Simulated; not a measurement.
# CdTlSc2, a composed functional: a self-consistent calculation at fixed positions

Program: an electronic-structure code (development build), plane waves with its own PAW datasets. The cell is a known structure type with other elements put in, at an estimated volume. It was generated, and needn't be a real material.

## Input

Lengths are in Å, energies in eV and positions fractional. Keys for the starting density, mixing and convergence are left out.

```yaml
crystal:
  lattice:
    - [1.826295, 3.163233, 0.0]
    - [-1.826295, 3.163233, 0.0]
    - [0.0, 0.0, 6.824179]
  atoms:
    - { symbol: Cd, position: [0.0, 0.0, 0.0] }
    - { symbol: Tl, position: [0.0, 0.0, 0.5] }
    - { symbol: Sc, position: [0.3333, 0.3334, 0.245] }
    - { symbol: Sc, position: [0.6667, 0.6666, 0.755] }
kpoints:
  mp_grid: { grid: [3, 3, 2], shift: [0, 0, 0] }
magnetization:
  spin_polarized: false
scf:
  occupations: { method: fermi_dirac }
hamiltonian:
  pseudopotentials: { kind: paw }
  xc:
    exchange: pbe
    correlation: pbe
    exx: { coeff: 0.177, omega: 0.176 }
basis:
  ecutwfc: 420
```

## Result

The hybrid ran on the mesh above. Its free energy and density were then corrected to a 6×6×3 mesh, by adding the change that a PBE run showed between the two meshes.

- Free energy: -23973.9934 eV per cell, -5993.4983 eV per atom (its zero depends on the PAW datasets)
- Valence electrons: 55
- k-points at the start of the run: 8
- Spin: not polarised

Electrons near each atom are the smooth valence density's integral over a sphere (radii in Å: Cd 1.40, Tl 1.40, Sc 1.40). The spheres may overlap, only waves up to 11 Å⁻¹ are summed, and the values aren't ionic charges.

| Atom | Electrons |
|---|---|
| Cd 1 | 19.16 |
| Tl 2 | 11.73 |
| Sc 3 | 9.71 |
| Sc 4 | 9.71 |

Long-wave Fourier components of the smooth valence density, as its integral over the cell times exp(-iG·r), in electrons:

| h k l | d, Å | Re | Im |
|---|---|---|---|
| 0 0 1 | 6.824 | 7.61 | 0.00 |
| 0 0 2 | 3.412 | 8.54 | 0.00 |
| 0 1 0 | 3.163 | 14.7 | 0.00 |
| 1 0 0 | 3.163 | 14.7 | 0.00 |
| 1 1 0 | 3.163 | 14.7 | 0.00 |
| 0 1 1 | 2.870 | -4.15 | 0.00 |
| 0 1 -1 | 2.870 | 16.7 | 0.00 |
| 1 0 1 | 2.870 | -4.16 | 0.00 |
| 1 0 -1 | 2.870 | 16.7 | 0.00 |
| 1 1 1 | 2.870 | 16.7 | 0.00 |
| 1 1 -1 | 2.870 | -4.16 | 0.00 |
| 0 1 2 | 2.320 | 20.0 | 0.00 |
| 0 1 -2 | 2.320 | 21.0 | 0.00 |
| 1 0 2 | 2.320 | 20.0 | 0.00 |

This state isn't known to be the ground state.
